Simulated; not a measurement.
# F8Cs2Au2, LDA: a self-consistent calculation at fixed positions

Program: an electronic-structure code (development build), plane waves with its own PAW datasets. The cell is a known structure type with other elements put in, at an estimated volume. It was generated, and needn't be a real material.

## Input

Lengths are in Å, energies in eV and positions fractional. Keys for the starting density, mixing and convergence are left out.

```yaml
crystal:
  lattice:
    - [0.0, 6.125721, 0.0]
    - [6.125721, 0.0, 0.0]
    - [3.062861, 3.062861, -5.696703]
  atoms:
    - { symbol: F, position: [0.812, 0.312, 0.73] }
    - { symbol: F, position: [0.312, 0.458, 0.73] }
    - { symbol: F, position: [0.458, 0.958, 0.73] }
    - { symbol: F, position: [0.958, 0.812, 0.73] }
    - { symbol: F, position: [0.688, 0.542, 0.27] }
    - { symbol: F, position: [0.188, 0.688, 0.27] }
    - { symbol: F, position: [0.042, 0.188, 0.27] }
    - { symbol: F, position: [0.542, 0.042, 0.27] }
    - { symbol: Cs, position: [0.25, 0.25, 0.5] }
    - { symbol: Cs, position: [0.75, 0.75, 0.5] }
    - { symbol: Au, position: [0.5, 0.0, 0.0] }
    - { symbol: Au, position: [0.0, 0.5, 0.0] }
kpoints:
  mp_grid: { grid: [4, 4, 3], shift: [0.5, 0.5, 0.0] }
magnetization:
  spin_polarized: false
scf:
  occupations: { method: fermi_dirac, width: 0.0813 }
  lower_state_search: "off"
hamiltonian:
  pseudopotentials: { kind: paw }
  xc: lda
basis:
  ecutwfc: 420
```

## Result

- Free energy: -43083.1997 eV per cell, -3590.2666 eV per atom (its zero depends on the PAW datasets)
- Energy extrapolated to zero smearing: -43083.1748 eV per cell
- Valence electrons: 112
- k-points at the start of the run: 16
- Spin: not polarised

Electrons near each atom are the smooth valence density's integral over a sphere (radii in Å: F 0.96, Cs 1.40, Au 1.40). The spheres may overlap, only waves up to 11 Å⁻¹ are summed, and the values aren't ionic charges.

| Atom | Electrons |
|---|---|
| F 1 | 6.58 |
| F 2 | 6.58 |
| F 3 | 6.58 |
| F 4 | 6.58 |
| F 5 | 6.58 |
| F 6 | 6.58 |
| F 7 | 6.58 |
| F 8 | 6.58 |
| Cs 9 | 6.78 |
| Cs 10 | 6.78 |
| Au 11 | 17.43 |
| Au 12 | 17.43 |

Long-wave Fourier components of the smooth valence density, as its integral over the cell times exp(-iG·r), in electrons:

| h k l | d, Å | Re | Im |
|---|---|---|---|
| 0 0 1 | 5.697 | 12.8 | 0.00 |
| 1 -1 0 | 4.332 | -28.6 | 0.00 |
| 1 1 1 | 4.332 | -28.6 | 0.00 |
| 1 -1 1 | 3.448 | -32.2 | 0.00 |
| 1 -1 -1 | 3.448 | -32.2 | 0.00 |
| 1 1 0 | 3.448 | -32.2 | 0.00 |
| 1 1 2 | 3.448 | -32.2 | 0.00 |
| 0 2 1 | 3.063 | 3.08 | 0.00 |
| 2 0 1 | 3.063 | 3.08 | 0.00 |
| 0 0 2 | 2.848 | -13.4 | 0.00 |
| 0 2 2 | 2.698 | 19.1 | 0.00 |
| 2 0 2 | 2.698 | 19.1 | 0.00 |
| 0 2 0 | 2.698 | 19.1 | 0.00 |
| 2 0 0 | 2.698 | 19.1 | 0.00 |

This state isn't known to be the ground state.
